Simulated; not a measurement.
# Ca, r2SCAN: a self-consistent calculation at fixed positions

Program: an electronic-structure code (development build), plane waves with its own PAW datasets. The system is an isolated atom, molecule or cluster in a periodic box.

## Input

Lengths are in Å, energies in eV and positions fractional. Keys for the starting density, mixing and convergence are left out.

```yaml
crystal:
  lattice:
    - [9.130061, 0.0, 0.0]
    - [0.0, 9.728517, 0.0]
    - [0.0, 0.0, 8.577954]
  atoms:
    - { symbol: Ca, position: [0.791562, 0.966526, 0.054525] }
kpoints:
  mp_grid: { grid: [1, 1, 1], shift: [0.0, 0.0, 0.0] }
magnetization:
  spin_polarized: false
scf:
  occupations: { method: fermi_dirac }
  lower_state_search: "off"
hamiltonian:
  pseudopotentials: { kind: paw }
  xc: r2scan
basis:
  ecutwfc: 500
```

## Result

- Free energy: -1819.6987 eV per cell, -1819.6987 eV per atom (its zero depends on the PAW datasets)
- Energy extrapolated to zero smearing: -1819.6986 eV per cell
- Valence electrons: 10
- k-points at the start of the run: 1
- Spin: not polarised

Electrons near each atom are the smooth valence density's integral over a sphere (radii in Å: Ca 1.40). The spheres may overlap, only waves up to 11 Å⁻¹ are summed, and the values aren't ionic charges.

| Atom | Electrons |
|---|---|
| Ca 1 | 8.17 |

Long-wave Fourier components of the smooth valence density, as its integral over the cell times exp(-iG·r), in electrons:

| h k l | d, Å | Re | Im |
|---|---|---|---|
| 0 1 0 | 9.729 | 8.89 | 1.90 |
| 1 0 0 | 9.130 | 2.32 | 8.67 |
| 0 0 1 | 8.578 | 8.32 | -2.97 |
| 1 1 0 | 6.657 | 0.42 | 8.28 |
| 1 -1 0 | 6.657 | 3.77 | 7.39 |
| 0 1 1 | 6.434 | 8.12 | -1.08 |
| 0 1 -1 | 6.434 | 6.97 | 4.30 |
| 1 0 1 | 6.252 | 4.60 | 6.67 |
| 1 0 -1 | 6.252 | -0.66 | 8.08 |
| 1 1 1 | 5.259 | 2.91 | 7.02 |
| 1 1 -1 | 5.259 | -2.19 | 7.28 |
| 1 -1 1 | 5.259 | 5.52 | 5.22 |
| 1 -1 -1 | 5.259 | 0.98 | 7.54 |
| 0 2 0 | 4.864 | 6.73 | 3.01 |

This state isn't known to be the ground state.
